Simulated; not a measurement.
# Mg2Ti2O6, PBE: a self-consistent calculation at fixed positions

Program: an electronic-structure code (development build), plane waves with its own PAW datasets. The cell is strained, with displaced atoms. It was generated, and needn't be a real material.

## Input

Lengths are in Å, energies in eV and positions fractional. Keys for the starting density, mixing and convergence are left out.

```yaml
crystal:
  lattice:
    - [2.601402, 4.513158, 0.026213]
    - [-2.660887, 4.547502, -0.013526]
    - [-2.604639, 1.533992, 4.656954]
  atoms:
    - { symbol: Mg, position: [0.380202, 0.290828, 0.098417] }
    - { symbol: Mg, position: [0.624028, 0.751299, 0.889138] }
    - { symbol: Ti, position: [0.143185, 0.723712, 0.443433] }
    - { symbol: Ti, position: [0.839251, 0.308491, 0.54997] }
    - { symbol: O, position: [0.542648, 0.207335, 0.744634] }
    - { symbol: O, position: [0.211087, 0.852943, 0.729537] }
    - { symbol: O, position: [0.945033, 0.478103, 0.743307] }
    - { symbol: O, position: [0.414962, 0.813077, 0.263623] }
    - { symbol: O, position: [0.766725, 0.188572, 0.26037] }
    - { symbol: O, position: [0.022764, 0.550126, 0.22337] }
kpoints:
  mp_grid: { grid: [4, 5, 4], shift: [0.0, 0.0, 0.0] }
magnetization:
  spin_polarized: false
scf:
  occupations: { method: fermi_dirac, width: 0.0114 }
  lower_state_search: "off"
hamiltonian:
  pseudopotentials: { kind: paw }
  xc: pbe
basis:
  ecutwfc: 420
```

## Result

- Free energy: -12265.3046 eV per cell, -1226.5305 eV per atom (its zero depends on the PAW datasets)
- Energy extrapolated to zero smearing: -12265.3046 eV per cell
- Valence electrons: 80
- k-points at the start of the run: 42
- Spin: not polarised

Electrons near each atom are the smooth valence density's integral over a sphere (radii in Å: Mg 1.40, Ti 1.40, O 0.95). The spheres may overlap, only waves up to 11 Å⁻¹ are summed, and the values aren't ionic charges.

| Atom | Electrons |
|---|---|
| Mg 1 | 9.46 |
| Mg 2 | 9.51 |
| Ti 3 | 11.54 |
| Ti 4 | 11.53 |
| O 5 | 5.71 |
| O 6 | 5.73 |
| O 7 | 5.70 |
| O 8 | 5.71 |
| O 9 | 5.75 |
| O 10 | 5.67 |

Long-wave Fourier components of the smooth valence density, as the integral over the cell of the density times exp(-iG·r), in electrons:

| h k l | d, Å | Re | Im |
|---|---|---|---|
| 0 0 1 | 4.674 | -5.37 | 0.20 |
| 0 1 1 | 4.335 | 0.62 | 0.38 |
| 1 0 0 | 4.324 | 1.12 | 0.61 |
| 1 1 0 | 4.307 | 2.96 | 0.24 |
| 0 1 0 | 3.853 | -7.91 | 0.68 |
| 1 1 1 | 3.810 | -9.24 | 0.09 |
| 1 0 -1 | 3.776 | -9.44 | 0.35 |
| 1 0 1 | 2.791 | -20.7 | -0.99 |
| 1 1 -1 | 2.768 | -23.9 | 4.78 |
| 0 1 2 | 2.767 | -22.3 | 3.08 |
| 1 2 1 | 2.634 | 12.1 | -3.92 |
| 1 -1 -1 | 2.631 | 15.1 | 0.68 |
| 2 1 0 | 2.604 | 14.5 | -3.47 |
| 0 1 -1 | 2.404 | 2.39 | -1.34 |

This state isn't known to be the ground state.
